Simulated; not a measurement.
# Hg2Ba2Cu2, r2SCAN with spin-orbit coupling: a self-consistent calculation at fixed positions

Program: an electronic-structure code (development build), plane waves with its own PAW datasets. The cell is a known structure type with other elements put in, at an estimated volume. It was generated, and needn't be a real material.

## Input

Lengths are in Å, energies in eV and positions fractional. Keys for the starting density, mixing and convergence are left out.

```yaml
crystal:
  lattice:
    - [4.671666, 0.0, 0.0]
    - [-2.335833, 4.045786, 0.0]
    - [0.0, 0.0, 9.34045]
  atoms:
    - { symbol: Hg, position: [0.3333, 0.6667, 0.25] }
    - { symbol: Hg, position: [0.6666, 0.3333, 0.75] }
    - { symbol: Ba, position: [0.0, 0.0, 0.0] }
    - { symbol: Ba, position: [0.0, 0.0, 0.5] }
    - { symbol: Cu, position: [0.3333, 0.6667, 0.75], spin: 1, spin_axis: [0.0, 0.0, 1.0] }
    - { symbol: Cu, position: [0.6666, 0.3333, 0.25], spin: 1, spin_axis: [0.0, 0.0, 1.0] }
kpoints:
  mp_grid: { grid: [5, 5, 2], shift: [0.0, 0.0, 0.0] }
magnetization:
  noncollinear: true
  spin_orbit: true
scf:
  occupations: { method: gaussian, width: 0.0456 }
hamiltonian:
  pseudopotentials: { kind: paw_fr }
  xc: r2scan
basis:
  ecutwfc: 500
```

## Result

- Free energy: -52768.8863 eV per cell, -8794.8144 eV per atom (its zero depends on the PAW datasets)
- Energy extrapolated to zero smearing: -52768.8812 eV per cell
- Valence electrons: 98
- k-points at the start of the run: 30
- Spin: spinor wavefunctions, with every site's spin moment under 0.01 μB

Electrons near each atom are the smooth valence density's integral over a sphere (radii in Å: Hg 1.40, Ba 1.40, Cu 1.40). The spheres may overlap, only waves up to 11 Å⁻¹ are summed, and the values aren't ionic charges.

| Atom | Electrons |
|---|---|
| Hg 1 | 18.71 |
| Hg 2 | 18.71 |
| Ba 3 | 7.33 |
| Ba 4 | 7.33 |
| Cu 5 | 18.35 |
| Cu 6 | 18.35 |

Long-wave Fourier components of the smooth valence density, as its integral over the cell times exp(-iG·r), in electrons:

| h k l | d, Å | Re | Im |
|---|---|---|---|
| 0 0 2 | 4.670 | -54.4 | 0.00 |
| 0 1 0 | 4.046 | -21.1 | 0.00 |
| 1 0 0 | 4.046 | -21.1 | -0.01 |
| 1 -1 0 | 4.046 | -21.1 | -0.01 |
| 0 1 1 | 3.712 | -2.28 | 0.00 |
| 0 1 -1 | 3.712 | 2.28 | 0.00 |
| 1 0 1 | 3.712 | 2.28 | 0.00 |
| 1 0 -1 | 3.712 | -2.28 | 0.00 |
| 1 -1 1 | 3.712 | -2.28 | 0.00 |
| 1 -1 -1 | 3.712 | 2.28 | 0.00 |
| 0 1 2 | 3.058 | 34.4 | 0.00 |
| 0 1 -2 | 3.058 | 34.4 | 0.00 |
| 1 0 2 | 3.058 | 34.4 | 0.01 |
| 1 0 -2 | 3.058 | 34.4 | 0.01 |

This state isn't known to be the ground state.
